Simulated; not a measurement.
# NiO3La, r2SCAN +U: a self-consistent calculation at fixed positions

Program: an electronic-structure code (development build), plane waves with its own PAW datasets. The cell is a known structure type with other elements put in, at an estimated volume. It was generated, and needn't be a real material.

## Input

Lengths are in Å, energies in eV and positions fractional. Keys for the starting density, mixing and convergence are left out.

```yaml
crystal:
  lattice:
    - [3.84614658, 0.0, 0.0]
    - [0.0, 3.84614658, 0.0]
    - [0.0, 0.0, 3.84614658]
  atoms:
    - { symbol: Ni, position: [0.0, 0.0, 0.0], spin: 3.0 }
    - { symbol: O, position: [0.5, 0.0, 0.0] }
    - { symbol: O, position: [0.0, 0.5, 0.0] }
    - { symbol: O, position: [0.0, 0.0, 0.5] }
    - { symbol: La, position: [0.5, 0.5, 0.5] }
kpoints:
  mp_grid: { grid: [5, 5, 5], shift: [0.5, 0.5, 0.5] }
magnetization:
  spin_polarized: true
scf:
  occupations: { method: gaussian, width: 0.0941 }
hamiltonian:
  pseudopotentials: { kind: paw }
  xc: r2scan
  hubbard:
    projectors: all-electron-ortho-atomic
    sites: [{ species: Ni, l: d, u_eff: 1.87 }]
basis:
  ecutwfc: 500
```

## Result

- Free energy: -13819.5876 eV per cell, -2763.9175 eV per atom (its zero depends on the PAW datasets)
- Energy extrapolated to zero smearing: -13819.5857 eV per cell
- Valence electrons: 47
- k-points at the start of the run: 10
- Spin: collinear
- Total spin moment of the cell: about 1.0 μB

Electrons near each atom are the smooth valence density's integral over a sphere (radii in Å: Ni 1.38, O 0.95, La 1.40). The spheres may overlap, only waves up to 11 Å⁻¹ are summed, and the values aren't ionic charges. The spin moments are the program's own, from other spheres that don't overlap.

| Atom | Electrons | Spin moment, μB |
|---|---|---|
| Ni 1 | 18.63 | 1.14 |
| O 2 | 5.73 | -0.06 |
| O 3 | 5.73 | -0.06 |
| O 4 | 5.73 | -0.06 |
| La 5 | 8.01 | 0.00 |

Eigenvalues of the Hubbard occupation matrices (spin up; spin down):

- Ni 1 3d: 0.83 0.83 1.00 1.00 1.00; 0.25 0.25 0.99 0.99 0.99

Long-wave Fourier components of the smooth valence density, as its integral over the cell times exp(-iG·r), in electrons:

| h k l | d, Å | Re | Im |
|---|---|---|---|
| 0 0 1 | 3.846 | 14.2 | 0.00 |
| 0 1 0 | 3.846 | 14.2 | 0.00 |
| 1 0 0 | 3.846 | 14.2 | 0.00 |
| 0 1 1 | 2.720 | 11.8 | 0.00 |
| 0 1 -1 | 2.720 | 11.8 | 0.00 |
| 1 0 1 | 2.720 | 11.8 | 0.00 |
| 1 0 -1 | 2.720 | 11.8 | 0.00 |
| 1 1 0 | 2.720 | 11.8 | 0.00 |
| 1 -1 0 | 2.720 | 11.8 | 0.00 |
| 1 1 1 | 2.221 | -1.16 | 0.00 |
| 1 1 -1 | 2.221 | -1.16 | 0.00 |
| 1 -1 1 | 2.221 | -1.16 | 0.00 |
| 1 -1 -1 | 2.221 | -1.16 | 0.00 |
| 0 0 2 | 1.923 | 19.8 | 0.00 |

This state isn't known to be the ground state.
